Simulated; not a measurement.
# Ag2Se8V2N4, PBE +U: a self-consistent calculation at fixed positions

Program: an electronic-structure code (development build), plane waves with its own PAW datasets. The cell is a known structure type with other elements put in, at an estimated volume. It was generated, and needn't be a real material.

## Input

Lengths are in Å, energies in eV and positions fractional. Keys for the starting density, mixing and convergence are left out.

```yaml
crystal:
  lattice:
    - [-5.426523, 0.0, 0.0]
    - [2.713261, 0.0, 10.494579]
    - [2.713261, 6.043503, 0.0]
  atoms:
    - { symbol: Ag, position: [0.625, 0.25, 0.25] }
    - { symbol: Ag, position: [0.375, 0.75, 0.75] }
    - { symbol: Se, position: [0.752, 0.1296, 0.042] }
    - { symbol: Se, position: [0.3776, 0.1296, 0.458] }
    - { symbol: Se, position: [0.0804, 0.3704, 0.458] }
    - { symbol: Se, position: [0.29, 0.3704, 0.042] }
    - { symbol: Se, position: [0.248, 0.8704, 0.958] }
    - { symbol: Se, position: [0.6224, 0.8704, 0.542] }
    - { symbol: Se, position: [0.9196, 0.6296, 0.542] }
    - { symbol: Se, position: [0.71, 0.6296, 0.958] }
    - { symbol: V, position: [0.125, 0.25, 0.25] }
    - { symbol: V, position: [0.875, 0.75, 0.75] }
    - { symbol: "N", position: [0.057, 0.114, 0.75] }
    - { symbol: "N", position: [0.693, 0.386, 0.75] }
    - { symbol: "N", position: [0.943, 0.886, 0.25] }
    - { symbol: "N", position: [0.307, 0.614, 0.25] }
kpoints:
  mp_grid: { grid: [4, 2, 3], shift: [0.5, 0.5, 0.0] }
magnetization:
  spin_polarized: false
scf:
  occupations: { method: fermi_dirac }
  lower_state_search: "off"
hamiltonian:
  pseudopotentials: { kind: paw }
  xc: pbe
  hubbard:
    projectors: all-electron-ortho-atomic
    sites: [{ species: V, l: d, u_eff: 4.93 }]
basis:
  ecutwfc: 420
```

## Result

- Free energy: -66256.3845 eV per cell, -4141.0240 eV per atom (its zero depends on the PAW datasets)
- Energy extrapolated to zero smearing: -66256.0580 eV per cell
- Valence electrons: 212
- k-points at the start of the run: 12
- Spin: not polarised

Electrons near each atom are the smooth valence density's integral over a sphere (radii in Å: Ag 1.40, Se 1.40, V 1.40, N 1.02). The spheres may overlap, only waves up to 11 Å⁻¹ are summed, and the values aren't ionic charges.

| Atom | Electrons |
|---|---|
| Ag 1 | 18.53 |
| Ag 2 | 18.53 |
| Se 3 | 15.15 |
| Se 4 | 15.15 |
| Se 5 | 15.15 |
| Se 6 | 15.15 |
| Se 7 | 15.15 |
| Se 8 | 15.15 |
| Se 9 | 15.15 |
| Se 10 | 15.15 |
| V 11 | 13.63 |
| V 12 | 13.63 |
| N 13 | 4.09 |
| N 14 | 4.09 |
| N 15 | 4.09 |
| N 16 | 4.09 |

Eigenvalues of the Hubbard occupation matrices (for one spin):

- V 11 3d: 0.28 0.32 0.47 0.47 0.52
- V 12 3d: 0.28 0.32 0.47 0.47 0.52

Long-wave Fourier components of the smooth valence density, as its integral over the cell times exp(-iG·r), in electrons:

| h k l | d, Å | Re | Im |
|---|---|---|---|
| 0 2 0 | 5.247 | -58.6 | 0.00 |
| 0 1 1 | 5.237 | -64.0 | 0.00 |
| 0 1 -1 | 5.237 | 64.0 | 0.00 |
| 1 0 0 | 4.818 | -4.46 | 0.00 |
| 1 0 -1 | 4.818 | -4.46 | 0.00 |
| 1 -1 0 | 4.818 | -4.46 | 0.00 |
| 1 -1 -1 | 4.818 | 4.46 | 0.00 |
| 1 1 0 | 4.041 | -26.6 | 0.00 |
| 1 -2 0 | 4.041 | -26.6 | 0.00 |
| 1 -2 -1 | 4.041 | -26.6 | 0.00 |
| 1 1 -1 | 4.041 | 26.6 | 0.00 |
| 1 2 0 | 3.202 | 37.6 | 0.00 |
| 1 2 -1 | 3.202 | 37.6 | 0.00 |
| 1 -3 0 | 3.202 | 37.6 | 0.00 |

This state isn't known to be the ground state.
